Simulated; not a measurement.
# Bi2Tl2, a composed functional: a self-consistent calculation at fixed positions

Program: an electronic-structure code (development build), plane waves with its own PAW datasets. The cell is a known structure type with other elements put in, then strained and with its atoms displaced. It was generated, and needn't be a real material.

## Input

Lengths are in Å, energies in eV and positions fractional. Keys for the starting density, mixing and convergence are left out.

```yaml
crystal:
  lattice:
    - [2.529644, 4.292277, 0.112486]
    - [-2.568235, 4.314558, 0.096282]
    - [0.026123, 0.194311, 8.242344]
  atoms:
    - { symbol: Bi, position: [0.351232, 0.334452, 0.388771] }
    - { symbol: Bi, position: [0.659916, 0.677827, 0.885304] }
    - { symbol: Tl, position: [0.321548, 0.339295, 0.000419] }
    - { symbol: Tl, position: [0.66641, 0.664807, 0.501964] }
kpoints:
  mp_grid: { grid: [4, 4, 3], shift: [0.0, 0.0, 0.5] }
magnetization:
  spin_polarized: false
scf:
  occupations: { method: fermi_dirac }
  lower_state_search: "off"
hamiltonian:
  pseudopotentials: { kind: paw }
  xc: { exchange: slater, correlation: lyp }
basis:
  ecutwfc: 420
```

## Result

- Free energy: -46013.2750 eV per cell, -11503.3188 eV per atom (its zero depends on the PAW datasets)
- Energy extrapolated to zero smearing: -46013.2497 eV per cell
- Valence electrons: 56
- k-points at the start of the run: 26
- Spin: not polarised

Electrons near each atom are the smooth valence density's integral over a sphere (radii in Å: Bi 1.40, Tl 1.40). The spheres may overlap, only waves up to 11 Å⁻¹ are summed, and the values aren't ionic charges.

| Atom | Electrons |
|---|---|
| Bi 1 | 12.79 |
| Bi 2 | 12.79 |
| Tl 3 | 11.24 |
| Tl 4 | 11.24 |

Long-wave Fourier components of the smooth valence density, as its integral over the cell times exp(-iG·r), in electrons:

| h k l | d, Å | Re | Im |
|---|---|---|---|
| 0 0 1 | 8.235 | -0.19 | 0.34 |
| 0 1 0 | 4.403 | -20.0 | 0.52 |
| 1 0 0 | 4.368 | -20.9 | 0.10 |
| 1 1 0 | 4.300 | -19.2 | 0.49 |
| 0 0 2 | 4.117 | 21.1 | 20.1 |
| 0 1 1 | 3.913 | -11.2 | -1.20 |
| 1 0 1 | 3.907 | -9.73 | -2.65 |
| 1 1 1 | 3.889 | 10.3 | 0.58 |
| 0 1 -1 | 3.853 | 11.8 | -1.83 |
| 1 0 -1 | 3.812 | 11.7 | -3.08 |
| 1 1 -1 | 3.739 | -12.5 | 2.44 |
| 1 1 2 | 3.048 | -8.81 | -6.95 |
| 1 0 2 | 3.042 | -8.13 | -9.30 |
| 0 1 2 | 3.036 | -8.61 | -7.50 |

This state isn't known to be the ground state.
